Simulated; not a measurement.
# Ag2Bi4, a composed functional: a self-consistent calculation at fixed positions

Program: an electronic-structure code (development build), plane waves with its own PAW datasets. The cell is a known structure type with other elements put in, at an estimated volume, with no exact symmetry. It was generated, and needn't be a real material.

## Input

Lengths are in Å, energies in eV and positions fractional. Keys for the starting density, mixing and convergence are left out.

```yaml
crystal:
  lattice:
    - [4.41698864, 0.00486852, -0.00419303]
    - [2.19892267, -8.66083426, -0.00173145]
    - [0.00415429, 0.00018377, -4.39163477]
  atoms:
    - { symbol: Ag, position: [0.064093, 0.77717, 0.750498] }
    - { symbol: Ag, position: [0.888219, 0.218887, 0.248734] }
    - { symbol: Bi, position: [0.752925, 0.505295, 0.762529] }
    - { symbol: Bi, position: [0.24613, 0.5274, 0.237195] }
    - { symbol: Bi, position: [0.426462, 0.126599, 0.735167] }
    - { symbol: Bi, position: [0.570768, 0.897878, 0.238674] }
kpoints:
  mp_grid: { grid: [4, 2, 4], shift: [0.5, 0.0, 0.0] }
magnetization:
  spin_polarized: false
scf:
  occupations: { method: methfessel_paxton, width: 0.2614 }
  lower_state_search: "off"
hamiltonian:
  pseudopotentials: { kind: paw }
  xc: { exchange: pbe, correlation: pbe }
basis:
  ecutwfc: 420
```

## Result

- Free energy: -64765.6914 eV per cell, -10794.2819 eV per atom (its zero depends on the PAW datasets)
- Energy extrapolated to zero smearing: -64765.6909 eV per cell
- Valence electrons: 98
- k-points at the start of the run: 16
- Spin: not polarised

Electrons near each atom are the smooth valence density's integral over a sphere (radii in Å: Ag 1.40, Bi 1.40). The spheres may overlap, only waves up to 11 Å⁻¹ are summed, and the values aren't ionic charges.

| Atom | Electrons |
|---|---|
| Ag 1 | 17.95 |
| Ag 2 | 17.90 |
| Bi 3 | 12.83 |
| Bi 4 | 12.83 |
| Bi 5 | 12.80 |
| Bi 6 | 12.80 |

Long-wave Fourier components of the smooth valence density, as its integral over the cell times exp(-iG·r), in electrons:

| h k l | d, Å | Re | Im |
|---|---|---|---|
| 0 1 0 | 8.663 | -0.06 | 1.29 |
| 0 0 1 | 4.392 | 1.65 | -0.02 |
| 0 2 0 | 4.332 | -5.30 | -5.46 |
| 1 0 0 | 4.282 | 7.21 | 3.75 |
| 1 1 0 | 4.278 | 0.93 | 4.61 |
| 0 1 -1 | 3.917 | 13.0 | 2.72 |
| 0 1 1 | 3.917 | -16.2 | -0.34 |
| 1 -1 0 | 3.512 | -18.7 | -2.16 |
| 1 2 0 | 3.505 | -28.8 | -1.07 |
| 0 2 -1 | 3.084 | -3.12 | 3.25 |
| 0 2 1 | 3.084 | 5.71 | -1.20 |
| 1 0 1 | 3.069 | 4.54 | 2.65 |
| 1 1 1 | 3.067 | -6.68 | -4.77 |
| 1 0 -1 | 3.063 | -3.93 | -1.42 |

This state isn't known to be the ground state.
